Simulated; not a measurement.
# Ce2BiO2, PBE with spin-orbit coupling: a self-consistent calculation at fixed positions

Program: an electronic-structure code (development build), plane waves with its own PAW datasets. The cell is strained, with displaced atoms. It was generated, and needn't be a real material.

## Input

Lengths are in Å, energies in eV and positions fractional. Keys for the starting density, mixing and convergence are left out.

```yaml
crystal:
  lattice:
    - [0.023224, 3.974348, -0.023165]
    - [4.042441, 0.023224, -0.020251]
    - [2.067311, 2.038225, -6.798512]
  atoms:
    - { symbol: Ce, position: [0.316089, 0.309782, 0.311611], spin: 1, spin_axis: [0.27965, 0.27572, -0.91966] }
    - { symbol: Ce, position: [0.598574, 0.660298, 0.676352], spin: 1, spin_axis: [0.27965, 0.27572, -0.91966] }
    - { symbol: Bi, position: [0.015637, 0.981375, 0.997027] }
    - { symbol: O, position: [0.259938, 0.782117, 0.489207] }
    - { symbol: O, position: [0.760029, 0.292269, 0.50263] }
kpoints:
  mp_grid: { grid: [5, 5, 3], shift: [0.0, 0.0, 0.0] }
magnetization:
  noncollinear: true
  spin_orbit: true
scf:
  occupations: { method: fermi_dirac }
hamiltonian:
  pseudopotentials: { kind: paw_fr }
  xc: pbe
basis:
  ecutwfc: 420
```

## Result

- Free energy: -26744.0073 eV per cell, -5348.8015 eV per atom (its zero depends on the PAW datasets)
- Energy extrapolated to zero smearing: -26743.8479 eV per cell
- Valence electrons: 51
- k-points at the start of the run: 75
- Spin: spinor wavefunctions
- Total spin moment of the cell: about (-0.1, 0.0, -1.1) μB

Electrons near each atom are the smooth valence density's integral over a sphere (radii in Å: Ce 1.40, Bi 1.40, O 0.95). The spheres may overlap, only waves up to 11 Å⁻¹ are summed, and the values aren't ionic charges. The spin moments are the program's own, under a smooth weight round each atom that overlaps its neighbours', so an atom can show some of a neighbour's spin and they needn't add up to the total.

| Atom | Electrons | Spin moment (x, y, z), μB |
|---|---|---|
| Ce 1 | 9.44 | -0.04, 0.02, -0.51 |
| Ce 2 | 9.46 | -0.01, -0.01, -0.49 |
| Bi 3 | 12.99 | 0.00, 0.00, 0.01 |
| O 4 | 5.75 | 0.00, 0.00, -0.01 |
| O 5 | 5.71 | 0.00, 0.00, 0.00 |

Long-wave Fourier components of the smooth valence density, as its integral over the cell times exp(-iG·r), in electrons:

| h k l | d, Å | Re | Im |
|---|---|---|---|
| 0 0 1 | 6.776 | -6.27 | -0.35 |
| 0 1 1 | 3.884 | 2.65 | 0.15 |
| 0 1 0 | 3.863 | 3.83 | 0.69 |
| 1 0 1 | 3.825 | 4.08 | -2.54 |
| 1 0 0 | 3.801 | 2.13 | -3.12 |
| 0 0 2 | 3.388 | 11.3 | 0.28 |
| 0 1 2 | 3.027 | 15.8 | 2.94 |
| 1 0 2 | 3.001 | 17.4 | 2.62 |
| 0 1 -1 | 2.997 | 17.0 | 1.31 |
| 1 0 -1 | 2.967 | 16.7 | 1.04 |
| 1 1 1 | 2.850 | 6.82 | 5.95 |
| 1 -1 0 | 2.818 | 6.57 | -1.64 |
| 1 1 2 | 2.642 | 11.9 | -2.94 |
| 1 1 0 | 2.613 | 11.8 | -3.32 |

This state isn't known to be the ground state. An open f shell has many self-consistent states, and a run often ends in a higher one.
